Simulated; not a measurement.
# Mg7S8, PBE: a self-consistent calculation at fixed positions

Program: an electronic-structure code (development build), plane waves with its own PAW datasets. The cell is a crystal's, with a point defect. It was generated, and needn't be a real material.

## Input

Lengths are in Å, energies in eV and positions fractional. Keys for the starting density, mixing and convergence are left out.

```yaml
crystal:
  lattice:
    - [0.0, 5.27680952, 5.27680952]
    - [5.27680952, 0.0, 5.27680952]
    - [5.27680952, 5.27680952, 0.0]
  atoms:
    - { symbol: Mg, position: [0.0, 0.0, 0.5] }
    - { symbol: Mg, position: [0.0, 0.5, 0.0] }
    - { symbol: Mg, position: [0.0, 0.5, 0.5] }
    - { symbol: Mg, position: [0.5, 0.0, 0.0] }
    - { symbol: Mg, position: [0.5, 0.0, 0.5] }
    - { symbol: Mg, position: [0.5, 0.5, 0.0] }
    - { symbol: Mg, position: [0.5, 0.5, 0.5] }
    - { symbol: S, position: [0.25, 0.25, 0.25] }
    - { symbol: S, position: [0.251815282, 0.251815282, 0.748184718], spin: 0.1667 }
    - { symbol: S, position: [0.251815282, 0.748184718, 0.251815282], spin: 0.1667 }
    - { symbol: S, position: [0.251815282, 0.748184718, 0.748184718], spin: 0.1667 }
    - { symbol: S, position: [0.748184718, 0.251815282, 0.251815282], spin: 0.1667 }
    - { symbol: S, position: [0.748184718, 0.251815282, 0.748184718], spin: 0.1667 }
    - { symbol: S, position: [0.748184718, 0.748184718, 0.251815282], spin: 0.1667 }
    - { symbol: S, position: [0.75, 0.75, 0.75] }
kpoints:
  mp_grid: { grid: [3, 3, 3], shift: [0.0, 0.0, 0.0] }
magnetization:
  spin_polarized: true
scf:
  occupations: { method: fermi_dirac, width: 0.0547 }
hamiltonian:
  pseudopotentials: { kind: paw }
  xc: pbe
basis:
  ecutwfc: 420
total_charge: -1
```

## Result

- Free energy: -20695.6981 eV per cell, -1379.7132 eV per atom (its zero depends on the PAW datasets)
- Energy extrapolated to zero smearing: -20695.6468 eV per cell
- Valence electrons: 119
- k-points at the start of the run: 4
- Spin: collinear
- Total spin moment of the cell: about 0.1 μB

Electrons near each atom are the smooth valence density's integral over a sphere (radii in Å: Mg 1.40, S 1.32). The spheres may overlap, only waves up to 11 Å⁻¹ are summed, and the values aren't ionic charges. The spin moments are the program's own, from other spheres that don't overlap.

| Atom | Electrons | Spin moment, μB |
|---|---|---|
| Mg 1 | 8.94 | 0.00 |
| Mg 2 | 8.94 | 0.00 |
| Mg 3 | 8.94 | 0.00 |
| Mg 4 | 8.94 | 0.00 |
| Mg 5 | 8.94 | 0.00 |
| Mg 6 | 8.94 | 0.00 |
| Mg 7 | 9.05 | 0.00 |
| S 8 | 5.46 | 0.00 |
| S 9 | 5.38 | 0.01 |
| S 10 | 5.38 | 0.01 |
| S 11 | 5.38 | 0.01 |
| S 12 | 5.38 | 0.01 |
| S 13 | 5.38 | 0.01 |
| S 14 | 5.38 | 0.01 |
| S 15 | 5.46 | 0.00 |

Long-wave Fourier components of the smooth valence density, as its integral over the cell times exp(-iG·r), in electrons:

| h k l | d, Å | Re | Im |
|---|---|---|---|
| 0 0 1 | 6.093 | -9.19 | 0.00 |
| 0 1 0 | 6.093 | -9.19 | 0.00 |
| 1 0 0 | 6.093 | -9.19 | 0.00 |
| 1 1 1 | 6.093 | -9.19 | 0.00 |
| 0 1 1 | 5.277 | -8.36 | 0.00 |
| 1 0 1 | 5.277 | -8.36 | 0.00 |
| 1 1 0 | 5.277 | -8.36 | 0.00 |
| 0 1 -1 | 3.731 | -7.58 | 0.00 |
| 1 0 -1 | 3.731 | -7.58 | 0.00 |
| 1 1 2 | 3.731 | -7.58 | 0.00 |
| 1 2 1 | 3.731 | -7.58 | 0.00 |
| 1 -1 0 | 3.731 | -7.58 | 0.00 |
| 2 1 1 | 3.731 | -7.58 | 0.00 |
| 1 1 -1 | 3.182 | -7.13 | 0.00 |

This state isn't known to be the ground state.
